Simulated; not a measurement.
# ZrI2, LC-ωPBE: a self-consistent calculation at fixed positions

Program: an electronic-structure code (development build), plane waves with its own PAW datasets. The system is an isolated atom, molecule or cluster in a periodic box.

## Input

Lengths are in Å, energies in eV and positions fractional. Keys for the starting density, mixing and convergence are left out.

```yaml
crystal:
  lattice:
    - [13.639882, 0.0, 0.0]
    - [0.0, 12.558185, 0.0]
    - [0.0, 0.0, 15.747047]
  atoms:
    - { symbol: Zr, position: [0.590628483, 0.555367355, 0.553500585] }
    - { symbol: I, position: [0.581135185, 0.523001899, 0.354592146] }
    - { symbol: I, position: [0.409371517, 0.444632645, 0.645407854] }
kpoints:
  mp_grid: { grid: [1, 1, 1], shift: [0, 0, 0] }
magnetization:
  spin_polarized: false
scf:
  occupations: { method: gaussian, width: 0.0528 }
hamiltonian:
  pseudopotentials: { kind: paw }
  xc: lc_wpbe
basis:
  ecutwfc: 420
```

## Result

- Free energy: -19201.9316 eV per cell, -6400.6439 eV per atom (its zero depends on the PAW datasets)
- Valence electrons: 46
- k-points at the start of the run: 1
- Spin: not polarised

Electrons near each atom are the smooth valence density's integral over a sphere (radii in Å: Zr 1.40, I 1.40). The spheres may overlap, only waves up to 11 Å⁻¹ are summed, and the values aren't ionic charges.

| Atom | Electrons |
|---|---|
| Zr 1 | 9.51 |
| I 2 | 15.06 |
| I 3 | 15.06 |

Long-wave Fourier components of the smooth valence density, as its integral over the cell times exp(-iG·r), in electrons:

| h k l | d, Å | Re | Im |
|---|---|---|---|
| 0 0 1 | 15.747 | -31.1 | 3.59 |
| 1 0 0 | 13.640 | -38.0 | 4.96 |
| 0 1 0 | 12.558 | -42.4 | 0.36 |
| 1 0 1 | 10.310 | 37.2 | -7.39 |
| 1 0 -1 | 10.310 | 14.2 | -2.26 |
| 0 1 1 | 9.818 | 33.7 | -3.97 |
| 0 1 -1 | 9.818 | 23.5 | 1.23 |
| 1 1 0 | 9.239 | 29.2 | -5.18 |
| 1 -1 0 | 9.239 | 41.0 | -4.49 |
| 1 1 1 | 7.968 | -34.5 | 5.55 |
| 1 1 -1 | 7.968 | -4.51 | 5.91 |
| 1 -1 1 | 7.968 | -34.2 | 7.15 |
| 1 -1 -1 | 7.968 | -21.3 | -0.31 |
| 0 0 2 | 7.873 | -0.02 | -6.12 |

This state isn't known to be the ground state.
